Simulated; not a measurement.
# Sr2O5NH3, LDA: a self-consistent calculation at fixed positions

Program: an electronic-structure code (development build), plane waves with its own PAW datasets. The cell is a crystal's, with a point defect. It was generated, and needn't be a real material.

## Input

Lengths are in Å, energies in eV and positions fractional. Keys for the starting density, mixing and convergence are left out.

```yaml
crystal:
  lattice:
    - [3.136393, 5.389269, -0.057494]
    - [-3.272626, 5.467924, -0.092056]
    - [0.018624, -0.046527, 3.496931]
  atoms:
    - { symbol: Sr, position: [0.671265, 0.667851, 0.995181] }
    - { symbol: Sr, position: [0.338722, 0.328974, 0.002923] }
    - { symbol: O, position: [0.997023, 0.191387, 0.996926] }
    - { symbol: O, position: [0.19209, 0.807483, 0.003493] }
    - { symbol: "N", position: [0.999211, 0.99854, 0.003877] }
    - { symbol: O, position: [0.451176, 0.999963, 0.502225] }
    - { symbol: O, position: [0.003243, 0.542542, 0.500187] }
    - { symbol: O, position: [0.538329, 0.454608, 0.508124] }
    - { symbol: H, position: [0.303424, 0.996542, 0.505813] }
    - { symbol: H, position: [0.003699, 0.687207, 0.494499] }
    - { symbol: H, position: [0.693451, 0.310932, 0.498943] }
kpoints:
  mp_grid: { grid: [4, 3, 5], shift: [0.5, 0.0, 0.5] }
magnetization:
  spin_polarized: false
scf:
  occupations: { method: fermi_dirac }
  lower_state_search: "off"
hamiltonian:
  pseudopotentials: { kind: paw }
  xc: lda
total_charge: -1
basis:
  ecutwfc: 420
```

## Result

- Free energy: -10082.4819 eV per cell, -916.5893 eV per atom (its zero depends on the PAW datasets)
- Energy extrapolated to zero smearing: -10082.4527 eV per cell
- Valence electrons: 59
- k-points at the start of the run: 30
- Spin: not polarised

Electrons near each atom are the smooth valence density's integral over a sphere (radii in Å: Sr 1.40, O 0.95, N 1.02, H 0.66). The spheres may overlap, only waves up to 11 Å⁻¹ are summed, and the values aren't ionic charges.

| Atom | Electrons |
|---|---|
| Sr 1 | 8.17 |
| Sr 2 | 8.19 |
| O 3 | 6.09 |
| O 4 | 6.07 |
| N 5 | 6.31 |
| O 6 | 5.89 |
| O 7 | 5.90 |
| O 8 | 5.87 |
| H 9 | 1.15 |
| H 10 | 1.18 |
| H 11 | 1.08 |

Long-wave Fourier components of the smooth valence density, as its integral over the cell times exp(-iG·r), in electrons:

| h k l | d, Å | Re | Im |
|---|---|---|---|
| 0 1 0 | 5.578 | -4.07 | -0.10 |
| 1 0 0 | 5.459 | -0.65 | -5.27 |
| 1 1 0 | 5.426 | -0.62 | -4.71 |
| 0 0 1 | 3.496 | 7.58 | 0.29 |
| 1 -1 0 | 3.204 | 5.67 | -5.24 |
| 1 2 0 | 3.184 | 5.85 | -5.44 |
| 2 1 0 | 3.117 | 10.4 | -2.23 |
| 0 1 -1 | 2.993 | 5.84 | 0.30 |
| 1 1 -1 | 2.975 | 8.17 | -3.95 |
| 1 0 -1 | 2.950 | 8.78 | -3.06 |
| 1 0 1 | 2.938 | 8.16 | -3.76 |
| 0 1 1 | 2.932 | 5.90 | -0.19 |
| 1 1 1 | 2.903 | 8.68 | -3.91 |
| 0 2 0 | 2.789 | 3.65 | 0.08 |

This state isn't known to be the ground state.
